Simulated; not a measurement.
# O2Sb4Ba4Ag4, r2SCAN: a self-consistent calculation at fixed positions

Program: an electronic-structure code (development build), plane waves with its own PAW datasets. The cell is a known structure type with other elements put in, at an estimated volume, with no exact symmetry. It was generated, and needn't be a real material.

## Input

Lengths are in Å, energies in eV and positions fractional. Keys for the starting density, mixing and convergence are left out.

```yaml
crystal:
  lattice:
    - [4.9489638, 0.11302803, 0.14383166]
    - [-2.37659613, 3.98829151, -0.1029547]
    - [0.61197241, -0.15249261, 19.79990874]
  atoms:
    - { symbol: O, position: [0.371016, 0.684374, 0.746386] }
    - { symbol: O, position: [0.652765, 0.327977, 0.242699] }
    - { symbol: Sb, position: [0.310535, 0.674934, 0.385908] }
    - { symbol: Sb, position: [0.693951, 0.353254, 0.878664] }
    - { symbol: Sb, position: [0.315135, 0.62907, 0.109343] }
    - { symbol: Sb, position: [0.642072, 0.348124, 0.612191] }
    - { symbol: Ba, position: [0.993958, 0.939029, 0.240098] }
    - { symbol: Ba, position: [0.971456, 0.93344, 0.76064] }
    - { symbol: Ba, position: [0.956316, 0.000731, 0.003884] }
    - { symbol: Ba, position: [0.990662, 0.926043, 0.5145] }
    - { symbol: Ag, position: [0.360972, 0.692815, 0.641757] }
    - { symbol: Ag, position: [0.660637, 0.345287, 0.147896] }
    - { symbol: Ag, position: [0.375872, 0.734347, 0.846573] }
    - { symbol: Ag, position: [0.612479, 0.281393, 0.35488] }
kpoints:
  mp_grid: { grid: [4, 5, 1], shift: [0.0, 0.5, 0.5] }
magnetization:
  spin_polarized: false
scf:
  occupations: { method: fermi_dirac }
  lower_state_search: "off"
hamiltonian:
  pseudopotentials: { kind: paw }
  xc: r2scan
basis:
  ecutwfc: 500
```

## Result

- Free energy: -81413.0094 eV per cell, -5815.2150 eV per atom (its zero depends on the PAW datasets)
- Energy extrapolated to zero smearing: -81412.8432 eV per cell
- Valence electrons: 188
- k-points at the start of the run: 11
- Spin: not polarised

Electrons near each atom are the smooth valence density's integral over a sphere (radii in Å: O 0.95, Sb 1.40, Ba 1.40, Ag 1.40). The spheres may overlap, only waves up to 11 Å⁻¹ are summed, and the values aren't ionic charges.

| Atom | Electrons |
|---|---|
| O 1 | 5.67 |
| O 2 | 5.70 |
| Sb 3 | 13.13 |
| Sb 4 | 13.19 |
| Sb 5 | 13.18 |
| Sb 6 | 13.23 |
| Ba 7 | 7.39 |
| Ba 8 | 7.40 |
| Ba 9 | 7.35 |
| Ba 10 | 7.38 |
| Ag 11 | 18.19 |
| Ag 12 | 18.39 |
| Ag 13 | 18.30 |
| Ag 14 | 18.09 |

Long-wave Fourier components of the smooth valence density, as its integral over the cell times exp(-iG·r), in electrons:

| h k l | d, Å | Re | Im |
|---|---|---|---|
| 0 0 1 | 19.772 | -0.23 | 1.49 |
| 0 0 2 | 9.886 | -24.1 | -3.04 |
| 0 0 3 | 6.590 | -5.60 | -0.67 |
| 0 0 4 | 4.943 | -65.4 | -8.63 |
| 1 0 0 | 4.306 | -45.2 | 2.52 |
| 1 0 1 | 4.246 | 22.0 | 2.44 |
| 1 0 -1 | 4.170 | -12.1 | 8.09 |
| 1 -1 0 | 4.127 | -35.2 | -7.23 |
| 1 -1 1 | 4.089 | -24.7 | 3.57 |
| 0 1 0 | 4.041 | -28.7 | 8.51 |
| 1 0 2 | 4.012 | 14.3 | -2.77 |
| 1 -1 -1 | 3.993 | 26.7 | 4.82 |
| 0 1 -1 | 3.973 | 29.2 | -5.51 |
| 0 0 5 | 3.954 | 12.0 | -0.94 |

This state isn't known to be the ground state.
